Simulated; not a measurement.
# LuF3, r2SCAN: a self-consistent calculation at fixed positions

Program: an electronic-structure code (development build), plane waves with its own PAW datasets. The system is an isolated atom, molecule or cluster in a periodic box.

## Input

Lengths are in Å, energies in eV and positions fractional. Keys for the starting density, mixing and convergence are left out.

```yaml
crystal:
  lattice:
    - [14.499172, 0.0, 0.0]
    - [0.0, 13.938609, 0.0]
    - [0.0, 0.0, 13.97377]
  atoms:
    - { symbol: Lu, position: [0.528493128, 0.449001589, 0.53617512] }
    - { symbol: F, position: [0.612981445, 0.457334052, 0.401570148] }
    - { symbol: F, position: [0.387018555, 0.402583131, 0.492831736] }
    - { symbol: F, position: [0.516440761, 0.597416869, 0.598429852] }
kpoints:
  mp_grid: { grid: [1, 1, 1], shift: [0.0, 0.0, 0.0] }
magnetization:
  spin_polarized: false
scf:
  occupations: { method: fermi_dirac }
  lower_state_search: "off"
hamiltonian:
  pseudopotentials: { kind: paw }
  xc: r2scan
basis:
  ecutwfc: 500
```

## Result

- Free energy: -17175.1926 eV per cell, -4293.7981 eV per atom (its zero depends on the PAW datasets)
- Energy extrapolated to zero smearing: -17175.1926 eV per cell
- Valence electrons: 46
- k-points at the start of the run: 1
- Spin: not polarised

Electrons near each atom are the smooth valence density's integral over a sphere (radii in Å: Lu 1.40, F 0.96). The spheres may overlap, only waves up to 11 Å⁻¹ are summed, and the values aren't ionic charges.

| Atom | Electrons |
|---|---|
| Lu 1 | 22.58 |
| F 2 | 6.65 |
| F 3 | 6.65 |
| F 4 | 6.65 |

Long-wave Fourier components of the smooth valence density, as its integral over the cell times exp(-iG·r), in electrons:

| h k l | d, Å | Re | Im |
|---|---|---|---|
| 1 0 0 | 14.499 | -41.3 | 4.84 |
| 0 0 1 | 13.974 | -41.9 | 4.81 |
| 0 1 0 | 13.939 | -41.2 | -9.16 |
| 1 0 1 | 10.062 | 39.0 | -9.39 |
| 1 0 -1 | 10.062 | 36.5 | 2.08 |
| 1 1 0 | 10.048 | 36.4 | 2.34 |
| 1 -1 0 | 10.048 | 37.7 | -12.6 |
| 0 1 1 | 9.868 | 35.4 | 5.33 |
| 0 1 -1 | 9.868 | 39.8 | 13.2 |
| 1 1 1 | 8.158 | -32.5 | 0.57 |
| 1 1 -1 | 8.158 | -33.6 | -7.89 |
| 1 -1 1 | 8.158 | -37.9 | 17.1 |
| 1 -1 -1 | 8.158 | -31.6 | 6.28 |
| 2 0 0 | 7.250 | 29.8 | -9.13 |

This state isn't known to be the ground state.
